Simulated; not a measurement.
# P2Ni2Eu, PBE +U: a self-consistent calculation at fixed positions

Program: an electronic-structure code (development build), plane waves with its own PAW datasets. The cell matches entry 1527591 of the Crystallography Open Database, at 1.010 times its volume per atom.

## Input

Lengths are in Å, energies in eV and positions fractional. Keys for the starting density, mixing and convergence are left out.

```yaml
crystal:
  lattice:
    - [-1.97545294, 1.97545294, 4.75001622]
    - [1.97545294, -1.97545294, 4.75001622]
    - [1.97545294, 1.97545294, -4.75001622]
  atoms:
    - { symbol: P, position: [0.3748, 0.3748, 0.0] }
    - { symbol: P, position: [0.6252, 0.6252, 0.0] }
    - { symbol: Ni, position: [0.75, 0.25, 0.5] }
    - { symbol: Ni, position: [0.25, 0.75, 0.5] }
    - { symbol: Eu, position: [0.0, 0.0, 0.0] }
kpoints:
  mp_grid: { grid: [5, 5, 6], shift: [0.0, 0.0, 0.5] }
magnetization:
  spin_polarized: true
scf:
  occupations: { method: fermi_dirac }
hamiltonian:
  pseudopotentials: { kind: paw }
  xc: pbe
  hubbard:
    projectors: all-electron-ortho-atomic
    sites:
      - { species: Eu, l: f, u_eff: 6.07 }
      - { species: Ni, l: d, u_eff: 2.49 }
basis:
  ecutwfc: 420
```

## Result

- Free energy: -21958.8620 eV per cell, -4391.7724 eV per atom (its zero depends on the PAW datasets)
- Energy extrapolated to zero smearing: -21958.8281 eV per cell
- Valence electrons: 63
- k-points at the start of the run: 45
- Spin: collinear
- Total spin moment of the cell: about 6.9 μB

Electrons near each atom are the smooth valence density's integral over a sphere (radii in Å: P 1.39, Ni 1.38, Eu 1.40). The spheres may overlap, only waves up to 11 Å⁻¹ are summed, and the values aren't ionic charges. The spin moments are the program's own, from other spheres that don't overlap.

| Atom | Electrons | Spin moment, μB |
|---|---|---|
| P 1 | 4.87 | -0.02 |
| P 2 | 4.87 | -0.02 |
| Ni 3 | 18.04 | -0.02 |
| Ni 4 | 18.04 | -0.02 |
| Eu 5 | 15.02 | 6.81 |

Long-wave Fourier components of the smooth valence density, as its integral over the cell times exp(-iG·r), in electrons:

| h k l | d, Å | Re | Im |
|---|---|---|---|
| 1 1 -1 | 4.750 | -18.8 | 0.00 |
| 0 1 0 | 3.648 | 7.88 | 0.00 |
| 0 1 -1 | 3.648 | 7.88 | 0.00 |
| 1 0 0 | 3.648 | 7.88 | 0.00 |
| 1 0 -1 | 3.648 | 7.88 | 0.00 |
| 0 0 1 | 2.794 | -14.3 | 0.00 |
| 1 -1 0 | 2.794 | -14.3 | 0.00 |
| 1 2 -2 | 2.471 | 9.50 | 0.00 |
| 1 2 -1 | 2.471 | 9.49 | 0.00 |
| 2 1 -2 | 2.471 | 9.50 | 0.00 |
| 2 1 -1 | 2.471 | 9.49 | 0.00 |
| 0 2 -1 | 2.408 | 31.9 | 0.00 |
| 1 1 0 | 2.408 | 31.9 | 0.00 |
| 1 1 -2 | 2.408 | 31.9 | 0.00 |

This state isn't known to be the ground state.
